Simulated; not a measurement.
# Cl4Os, PBE: a self-consistent calculation at fixed positions

Program: an electronic-structure code (development build), plane waves with its own PAW datasets. The cell matches entry 4343760 of the Crystallography Open Database, at 0.995 times its volume per atom.

## Input

Lengths are in Å, energies in eV and positions fractional. Keys for the starting density, mixing and convergence are left out.

```yaml
crystal:
  lattice:
    - [3.957555, 4.155707, 0.0]
    - [3.957555, -4.155707, 0.0]
    - [0.0, 0.0, -3.553763]
  atoms:
    - { symbol: Cl, position: [0.1894, 0.8106, 0.5] }
    - { symbol: Cl, position: [0.8106, 0.1894, 0.5] }
    - { symbol: Os, position: [0.0, 0.0, 0.0] }
    - { symbol: Cl, position: [0.2852, 0.2852, 0.0] }
    - { symbol: Cl, position: [0.7148, 0.7148, 0.0] }
kpoints:
  mp_grid: { grid: [3, 3, 5], shift: [0.5, 0.5, 0.5] }
magnetization:
  spin_polarized: false
scf:
  occupations: { method: fermi_dirac }
  lower_state_search: "off"
hamiltonian:
  pseudopotentials: { kind: paw }
  xc: pbe
basis:
  ecutwfc: 420
```

## Result

- Free energy: -15704.2892 eV per cell, -3140.8578 eV per atom (its zero depends on the PAW datasets)
- Energy extrapolated to zero smearing: -15704.1880 eV per cell
- Valence electrons: 44
- k-points at the start of the run: 12
- Spin: not polarised

Electrons near each atom are the smooth valence density's integral over a sphere (radii in Å: Cl 1.28, Os 1.40). The spheres may overlap, only waves up to 11 Å⁻¹ are summed, and the values aren't ionic charges.

| Atom | Electrons |
|---|---|
| Cl 1 | 6.28 |
| Cl 2 | 6.28 |
| Os 3 | 14.96 |
| Cl 4 | 6.24 |
| Cl 5 | 6.24 |

Long-wave Fourier components of the smooth valence density, as its integral over the cell times exp(-iG·r), in electrons:

| h k l | d, Å | Re | Im |
|---|---|---|---|
| 0 1 0 | 5.732 | 15.1 | 0.00 |
| 1 0 0 | 5.732 | 15.1 | 0.00 |
| 1 -1 0 | 4.156 | 14.3 | 0.00 |
| 1 1 0 | 3.958 | 11.8 | 0.00 |
| 0 0 1 | 3.554 | 10.3 | 0.00 |
| 0 1 1 | 3.020 | 4.95 | 0.00 |
| 0 1 -1 | 3.020 | 4.95 | 0.00 |
| 1 0 1 | 3.020 | 4.95 | 0.00 |
| 1 0 -1 | 3.020 | 4.95 | 0.00 |
| 0 2 0 | 2.866 | -1.89 | 0.00 |
| 2 0 0 | 2.866 | -1.89 | 0.00 |
| 1 -1 1 | 2.701 | 18.1 | 0.00 |
| 1 -1 -1 | 2.701 | 18.1 | 0.00 |
| 1 1 1 | 2.644 | -2.99 | 0.00 |

This state isn't known to be the ground state.
